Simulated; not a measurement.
# HgTb, a composed functional: a self-consistent calculation at fixed positions

Program: an electronic-structure code (development build), plane waves with its own PAW datasets. The cell matches entry 1523866 of the Crystallography Open Database, at 0.988 times its volume per atom.

## Input

Lengths are in Å, energies in eV and positions fractional. Keys for the starting density, mixing and convergence are left out.

```yaml
crystal:
  lattice:
    - [3.674597, 0.0, 0.0]
    - [0.0, 3.674597, 0.0]
    - [0.0, 0.0, 3.674597]
  atoms:
    - { symbol: Hg, position: [0.0, 0.0, 0.0] }
    - { symbol: Tb, position: [0.5, 0.5, 0.5] }
kpoints:
  mp_grid: { grid: [5, 5, 5], shift: [0.5, 0.5, 0.5] }
magnetization:
  spin_polarized: false
scf:
  occupations: { method: fermi_dirac, width: 0.0862 }
  lower_state_search: standard
hamiltonian:
  pseudopotentials: { kind: paw }
  xc: { exchange: r2scan, correlation: pbe }
basis:
  ecutwfc: 500
```

## Result

- Free energy: -23777.2251 eV per cell, -11888.6126 eV per atom (its zero depends on the PAW datasets)
- Energy extrapolated to zero smearing: -23777.1775 eV per cell
- Valence electrons: 39
- k-points at the start of the run: 63 (the crystal's symmetry wasn't imposed)
- Spin: not polarised

Electrons near each atom are the smooth valence density's integral over a sphere (radii in Å: Hg 1.40, Tb 1.40). The spheres may overlap, only waves up to 11 Å⁻¹ are summed, and the values aren't ionic charges.

| Atom | Electrons |
|---|---|
| Hg 1 | 18.74 |
| Tb 2 | 16.77 |

Long-wave Fourier components of the smooth valence density, as its integral over the cell times exp(-iG·r), in electrons:

| h k l | d, Å | Re | Im |
|---|---|---|---|
| 0 0 1 | 3.675 | 1.27 | 0.00 |
| 0 1 0 | 3.675 | 1.27 | 0.00 |
| 1 0 0 | 3.675 | 1.27 | 0.00 |
| 0 1 1 | 2.598 | 21.1 | 0.00 |
| 0 1 -1 | 2.598 | 21.1 | 0.00 |
| 1 0 1 | 2.598 | 21.1 | 0.00 |
| 1 0 -1 | 2.598 | 21.1 | 0.00 |
| 1 1 0 | 2.598 | 21.1 | 0.00 |
| 1 -1 0 | 2.598 | 21.1 | 0.00 |
| 0 0 2 | 1.837 | 13.5 | 0.00 |
| 0 2 0 | 1.837 | 13.5 | 0.00 |
| 2 0 0 | 1.837 | 13.5 | 0.00 |
| 0 1 2 | 1.643 | -0.27 | 0.00 |
| 0 1 -2 | 1.643 | -0.27 | 0.00 |

This state isn't known to be the ground state.
